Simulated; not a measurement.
# Si2Rh4Ce2, PBE: a self-consistent calculation at fixed positions

Program: an electronic-structure code (development build), plane waves with its own PAW datasets. The cell is strained, with displaced atoms. It was generated, and needn't be a real material.

## Input

Lengths are in Å, energies in eV and positions fractional. Keys for the starting density, mixing and convergence are left out.

```yaml
crystal:
  lattice:
    - [3.940911, 0.034651, -0.064314]
    - [1.894445, -8.90814, 0.032209]
    - [0.064731, 0.029533, -4.018515]
  atoms:
    - { symbol: Si, position: [0.317308, 0.359028, 0.746226] }
    - { symbol: Si, position: [0.68523, 0.641719, 0.248189] }
    - { symbol: Rh, position: [0.757243, 0.502973, 0.749762] }
    - { symbol: Rh, position: [0.235766, 0.498912, 0.248526] }
    - { symbol: Ce, position: [0.087762, 0.804389, 0.756956] }
    - { symbol: Ce, position: [0.90629, 0.195073, 0.249098] }
    - { symbol: Rh, position: [0.453411, 0.098477, 0.757723] }
    - { symbol: Rh, position: [0.557707, 0.90866, 0.263813] }
kpoints:
  mp_grid: { grid: [5, 2, 5], shift: [0.0, 0.5, 0.0] }
magnetization:
  spin_polarized: false
scf:
  occupations: { method: fermi_dirac }
  lower_state_search: "off"
hamiltonian:
  pseudopotentials: { kind: paw }
  xc: pbe
basis:
  ecutwfc: 420
```

## Result

- Free energy: -40042.1859 eV per cell, -5005.2732 eV per atom (its zero depends on the PAW datasets)
- Energy extrapolated to zero smearing: -40042.0062 eV per cell
- Valence electrons: 100
- k-points at the start of the run: 25
- Spin: not polarised

Electrons near each atom are the smooth valence density's integral over a sphere (radii in Å: Si 1.40, Rh 1.40, Ce 1.40). The spheres may overlap, only waves up to 11 Å⁻¹ are summed, and the values aren't ionic charges.

| Atom | Electrons |
|---|---|
| Si 1 | 4.12 |
| Si 2 | 4.10 |
| Rh 3 | 16.67 |
| Rh 4 | 16.67 |
| Ce 5 | 9.37 |
| Ce 6 | 9.38 |
| Rh 7 | 16.49 |
| Rh 8 | 16.46 |

Long-wave Fourier components of the smooth valence density, as its integral over the cell times exp(-iG·r), in electrons:

| h k l | d, Å | Re | Im |
|---|---|---|---|
| 0 1 0 | 8.924 | -2.81 | -0.38 |
| 0 2 0 | 4.462 | 24.7 | -0.81 |
| 0 0 1 | 4.017 | -0.08 | 0.03 |
| 1 0 0 | 3.860 | -13.0 | 1.11 |
| 1 1 0 | 3.833 | -18.1 | 1.61 |
| 0 1 -1 | 3.682 | -5.15 | -0.35 |
| 0 1 1 | 3.643 | 4.38 | -0.98 |
| 1 -1 0 | 3.310 | -14.9 | 0.09 |
| 1 2 0 | 3.259 | -13.2 | 1.10 |
| 0 2 -1 | 3.006 | -12.8 | -0.37 |
| 0 3 0 | 2.975 | -31.8 | 0.65 |
| 0 2 1 | 2.965 | 12.2 | -2.16 |
| 1 0 1 | 2.833 | -7.14 | -1.26 |
| 1 1 1 | 2.813 | 8.84 | 1.04 |

This state isn't known to be the ground state.
